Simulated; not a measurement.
# LuNi3, PBE +U: a self-consistent calculation at fixed positions

Program: an electronic-structure code (development build), plane waves with its own PAW datasets. The cell is a known structure type with other elements put in, at an estimated volume. It was generated, and needn't be a real material.

## Input

Lengths are in Å, energies in eV and positions fractional. Keys for the starting density, mixing and convergence are left out.

```yaml
crystal:
  lattice:
    - [3.753803, 0.0, 0.0]
    - [0.0, 3.753803, 0.0]
    - [0.0, 0.0, 3.753803]
  atoms:
    - { symbol: Lu, position: [0.0, 0.0, 0.0] }
    - { symbol: Ni, position: [0.0, 0.5, 0.5] }
    - { symbol: Ni, position: [0.5, 0.0, 0.5] }
    - { symbol: Ni, position: [0.5, 0.5, 0.0] }
kpoints:
  mp_grid: { grid: [5, 5, 5], shift: [0.5, 0.5, 0.5] }
magnetization:
  spin_polarized: false
scf:
  occupations: { method: fermi_dirac }
  lower_state_search: "off"
hamiltonian:
  pseudopotentials: { kind: paw }
  xc: pbe
  hubbard:
    projectors: all-electron-ortho-atomic
    sites: [{ species: Ni, l: d, u: 6.97, j: 0.58 }]
basis:
  ecutwfc: 420
```

## Result

- Free energy: -32244.2165 eV per cell, -8061.0541 eV per atom (its zero depends on the PAW datasets)
- Energy extrapolated to zero smearing: -32244.1808 eV per cell
- Valence electrons: 79
- k-points at the start of the run: 10
- Spin: not polarised

Electrons near each atom are the smooth valence density's integral over a sphere (radii in Å: Lu 1.40, Ni 1.38). The spheres may overlap, only waves up to 11 Å⁻¹ are summed, and the values aren't ionic charges.

| Atom | Electrons |
|---|---|
| Lu 1 | 23.30 |
| Ni 2 | 17.92 |
| Ni 3 | 17.92 |
| Ni 4 | 17.92 |

Eigenvalues of the Hubbard occupation matrices (for one spin):

- Ni 2 3d: 0.89 0.90 0.90 0.94 0.94
- Ni 3 3d: 0.89 0.90 0.90 0.94 0.94
- Ni 4 3d: 0.89 0.90 0.90 0.94 0.94

Long-wave Fourier components of the smooth valence density, as its integral over the cell times exp(-iG·r), in electrons:

| h k l | d, Å | Re | Im |
|---|---|---|---|
| 0 0 1 | 3.754 | 4.22 | 0.00 |
| 0 1 0 | 3.754 | 4.22 | 0.00 |
| 1 0 0 | 3.754 | 4.22 | 0.00 |
| 0 1 1 | 2.654 | 3.05 | 0.00 |
| 0 1 -1 | 2.654 | 3.05 | 0.00 |
| 1 0 1 | 2.654 | 3.05 | 0.00 |
| 1 0 -1 | 2.654 | 3.05 | 0.00 |
| 1 1 0 | 2.654 | 3.05 | 0.00 |
| 1 -1 0 | 2.654 | 3.05 | 0.00 |
| 1 1 1 | 2.167 | 47.3 | 0.00 |
| 1 1 -1 | 2.167 | 47.3 | 0.00 |
| 1 -1 1 | 2.167 | 47.3 | 0.00 |
| 1 -1 -1 | 2.167 | 47.3 | 0.00 |
| 0 0 2 | 1.877 | 41.7 | 0.00 |

This state isn't known to be the ground state.
